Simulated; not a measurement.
# IrLa2In8, a composed functional: a self-consistent calculation at fixed positions

Program: an electronic-structure code (development build), plane waves with its own PAW datasets. The cell is strained, with displaced atoms. It was generated, and needn't be a real material.

## Input

Lengths are in Å, energies in eV and positions fractional. Keys for the starting density, mixing and convergence are left out.

```yaml
crystal:
  lattice:
    - [4.724716, 0.05951, 0.016797]
    - [0.05951, 4.776161, -0.025191]
    - [0.043944, -0.065905, 12.530592]
  atoms:
    - { symbol: Ir, position: [0.992985, 0.953692, 0.490159] }
    - { symbol: La, position: [0.976122, 0.996093, 0.809558] }
    - { symbol: La, position: [0.011947, 0.012975, 0.187831] }
    - { symbol: In, position: [0.485611, 0.98927, 0.01148] }
    - { symbol: In, position: [0.984838, 0.449672, 0.989538] }
    - { symbol: In, position: [0.980943, 0.480679, 0.634595] }
    - { symbol: In, position: [0.516331, 0.958133, 0.604197] }
    - { symbol: In, position: [0.006233, 0.533842, 0.392615] }
    - { symbol: In, position: [0.523263, 0.985174, 0.388783] }
    - { symbol: In, position: [0.513094, 0.523798, 0.809522] }
    - { symbol: In, position: [0.500775, 0.515293, 0.200277] }
kpoints:
  mp_grid: { grid: [4, 4, 2], shift: [0.0, 0.0, 0.5] }
magnetization:
  spin_polarized: false
scf:
  occupations: { method: fermi_dirac }
  lower_state_search: "off"
hamiltonian:
  pseudopotentials: { kind: paw }
  xc: { exchange: { slater: 0.62, rpbe: 0.38 }, correlation: pbesol }
basis:
  ecutwfc: 420
```

## Result

- Free energy: -67876.9610 eV per cell, -6170.6328 eV per atom (its zero depends on the PAW datasets)
- Energy extrapolated to zero smearing: -67876.8650 eV per cell
- Valence electrons: 143
- k-points at the start of the run: 16
- Spin: not polarised

Electrons near each atom are the smooth valence density's integral over a sphere (radii in Å: Ir 1.40, La 1.40, In 1.40). The spheres may overlap, only waves up to 11 Å⁻¹ are summed, and the values aren't ionic charges.

| Atom | Electrons |
|---|---|
| Ir 1 | 16.13 |
| La 2 | 8.26 |
| La 3 | 8.23 |
| In 4 | 11.46 |
| In 5 | 11.46 |
| In 6 | 11.47 |
| In 7 | 11.55 |
| In 8 | 11.69 |
| In 9 | 11.61 |
| In 10 | 11.47 |
| In 11 | 11.45 |

Long-wave Fourier components of the smooth valence density, as its integral over the cell times exp(-iG·r), in electrons:

| h k l | d, Å | Re | Im |
|---|---|---|---|
| 0 0 1 | 12.530 | -12.9 | -0.18 |
| 0 0 2 | 6.265 | 13.5 | 2.60 |
| 0 1 0 | 4.775 | 7.42 | 8.05 |
| 1 0 0 | 4.723 | 7.36 | 5.38 |
| 0 1 -1 | 4.478 | -15.6 | -5.51 |
| 0 1 1 | 4.446 | -14.4 | -12.7 |
| 1 0 1 | 4.431 | -16.9 | -0.20 |
| 1 0 -1 | 4.409 | -10.9 | -4.65 |
| 0 0 3 | 4.177 | -1.15 | -3.93 |
| 0 1 -2 | 3.817 | 23.0 | 2.33 |
| 1 0 2 | 3.785 | 14.4 | 2.70 |
| 0 1 2 | 3.778 | 18.4 | -0.04 |
| 1 0 -2 | 3.759 | 15.6 | -2.82 |
| 1 1 0 | 3.401 | -12.3 | -4.43 |

This state isn't known to be the ground state.
